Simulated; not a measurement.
# O6Ba2B2Ca, PBE: a self-consistent calculation at fixed positions

Program: an electronic-structure code (development build), plane waves with its own PAW datasets. The cell is strained, with displaced atoms. It was generated, and needn't be a real material.

## Input

Lengths are in Å, energies in eV and positions fractional. Keys for the starting density, mixing and convergence are left out.

```yaml
crystal:
  lattice:
    - [-0.083888, 5.447702, 0.275131]
    - [4.89136, -2.798257, -0.141535]
    - [-1.610241, 2.455146, -5.459991]
  atoms:
    - { symbol: O, position: [0.252158, 0.365187, 0.85168] }
    - { symbol: O, position: [0.738133, 0.617562, 0.154897] }
    - { symbol: Ba, position: [0.21618, 0.746336, 0.313016] }
    - { symbol: Ba, position: [0.799722, 0.269693, 0.673704] }
    - { symbol: O, position: [0.301378, 0.757595, 0.717763] }
    - { symbol: O, position: [0.253939, 0.244485, 0.268346] }
    - { symbol: O, position: [0.710278, 0.239014, 0.282977] }
    - { symbol: O, position: [0.744069, 0.758581, 0.726965] }
    - { symbol: B, position: [0.436829, 0.63715, 0.758068] }
    - { symbol: B, position: [0.562977, 0.373583, 0.248149] }
    - { symbol: Ca, position: [0.013282, 0.007288, 0.001266] }
kpoints:
  mp_grid: { grid: [4, 4, 3], shift: [0.0, 0.5, 0.0] }
magnetization:
  spin_polarized: false
scf:
  occupations: { method: fermi_dirac }
  lower_state_search: "off"
hamiltonian:
  pseudopotentials: { kind: paw }
  xc: pbe
basis:
  ecutwfc: 420
```

## Result

- Free energy: -17447.6794 eV per cell, -1586.1527 eV per atom (its zero depends on the PAW datasets)
- Energy extrapolated to zero smearing: -17447.6794 eV per cell
- Valence electrons: 72
- k-points at the start of the run: 24
- Spin: not polarised

Electrons near each atom are the smooth valence density's integral over a sphere (radii in Å: O 0.95, Ba 1.40, B 1.15, Ca 1.40). The spheres may overlap, only waves up to 11 Å⁻¹ are summed, and the values aren't ionic charges.

| Atom | Electrons |
|---|---|
| O 1 | 5.73 |
| O 2 | 5.81 |
| Ba 3 | 7.41 |
| Ba 4 | 7.42 |
| O 5 | 5.88 |
| O 6 | 5.85 |
| O 7 | 5.80 |
| O 8 | 5.83 |
| B 9 | 4.68 |
| B 10 | 4.61 |
| Ca 11 | 8.94 |

Long-wave Fourier components of the smooth valence density, as the integral over the cell of the density times exp(-iG·r), in electrons:

| h k l | d, Å | Re | Im |
|---|---|---|---|
| 0 0 1 | 5.577 | 5.13 | -0.45 |
| 0 1 0 | 4.665 | -2.62 | -0.66 |
| 1 0 0 | 4.605 | 3.23 | -0.66 |
| 1 -1 1 | 4.499 | 3.15 | -0.23 |
| 1 -1 0 | 4.340 | 5.56 | 0.26 |
| 0 1 -1 | 4.181 | 10.2 | -0.33 |
| 1 0 1 | 3.941 | 6.19 | -1.11 |
| 1 0 -1 | 3.257 | 4.20 | -1.25 |
| 0 1 1 | 3.178 | -6.01 | -0.35 |
| 1 -1 2 | 3.015 | 2.60 | -0.19 |
| 1 -1 -1 | 2.874 | 23.3 | -0.39 |
| 1 -2 1 | 2.813 | 7.16 | 2.05 |
| 0 0 2 | 2.788 | -19.8 | -0.43 |
| 0 1 -2 | 2.745 | 1.11 | -1.13 |

This state isn't known to be the ground state.
